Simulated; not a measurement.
# Cl6Gd4, a composed functional: a self-consistent calculation at fixed positions

Program: an electronic-structure code (development build), plane waves with its own PAW datasets. The cell is a known structure type with other elements put in, at an estimated volume. It was generated, and needn't be a real material.

## Input

Lengths are in Å, energies in eV and positions fractional. Keys for the starting density, mixing and convergence are left out.

```yaml
crystal:
  lattice:
    - [0.0, 3.90016473, 0.0]
    - [8.03827577, -1.95008237, 0.0]
    - [-2.89019519, 1.95008237, -9.18502973]
  atoms:
    - { symbol: Cl, position: [0.9523, 0.6358, 0.7312] }
    - { symbol: Cl, position: [0.0477, 0.3642, 0.2688] }
    - { symbol: Cl, position: [0.7709, 0.6605, 0.1187] }
    - { symbol: Cl, position: [0.2291, 0.3395, 0.8813] }
    - { symbol: Gd, position: [0.4172, 0.7867, 0.9523] }
    - { symbol: Gd, position: [0.5828, 0.2133, 0.0477] }
    - { symbol: Gd, position: [0.1333, 0.9807, 0.7141] }
    - { symbol: Gd, position: [0.8667, 0.0193, 0.2859] }
    - { symbol: Cl, position: [0.6597, 0.8069, 0.4875] }
    - { symbol: Cl, position: [0.3403, 0.1931, 0.5125] }
kpoints:
  mp_grid: { grid: [5, 3, 2], shift: [0.5, 0.5, 0.0] }
magnetization:
  spin_polarized: false
scf:
  occupations: { method: fermi_dirac }
  lower_state_search: standard
hamiltonian:
  pseudopotentials: { kind: paw }
  xc: { exchange: r2scan, correlation: pbe }
basis:
  ecutwfc: 500
```

## Result

- Free energy: -43872.1513 eV per cell, -4387.2151 eV per atom (its zero depends on the PAW datasets)
- Energy extrapolated to zero smearing: -43871.9134 eV per cell
- Valence electrons: 114
- k-points at the start of the run: 16
- Spin: not polarised

Electrons near each atom are the smooth valence density's integral over a sphere (radii in Å: Cl 1.28, Gd 1.40). The spheres may overlap, only waves up to 11 Å⁻¹ are summed, and the values aren't ionic charges.

| Atom | Electrons |
|---|---|
| Cl 1 | 6.27 |
| Cl 2 | 6.27 |
| Cl 3 | 6.28 |
| Cl 4 | 6.28 |
| Gd 5 | 15.79 |
| Gd 6 | 15.79 |
| Gd 7 | 15.75 |
| Gd 8 | 15.75 |
| Cl 9 | 6.25 |
| Cl 10 | 6.25 |

Long-wave Fourier components of the smooth valence density, as its integral over the cell times exp(-iG·r), in electrons:

| h k l | d, Å | Re | Im |
|---|---|---|---|
| 0 0 1 | 9.185 | 19.4 | 0.00 |
| 0 1 0 | 7.668 | 28.8 | 0.00 |
| 0 1 -1 | 7.012 | 5.98 | 0.00 |
| 0 1 1 | 5.172 | -20.0 | 0.00 |
| 0 1 -2 | 4.594 | -4.74 | 0.00 |
| 0 0 2 | 4.593 | -0.72 | 0.00 |
| 0 2 -1 | 3.989 | -17.5 | 0.00 |
| 0 2 0 | 3.834 | -10.1 | 0.00 |
| 1 0 0 | 3.758 | 0.19 | 0.00 |
| 1 -1 1 | 3.758 | 0.19 | 0.00 |
| 1 0 1 | 3.649 | 6.07 | 0.00 |
| 1 -1 0 | 3.649 | 6.07 | 0.00 |
| 0 2 -2 | 3.506 | -29.6 | 0.00 |
| 0 1 2 | 3.503 | -12.7 | 0.00 |

This state isn't known to be the ground state.
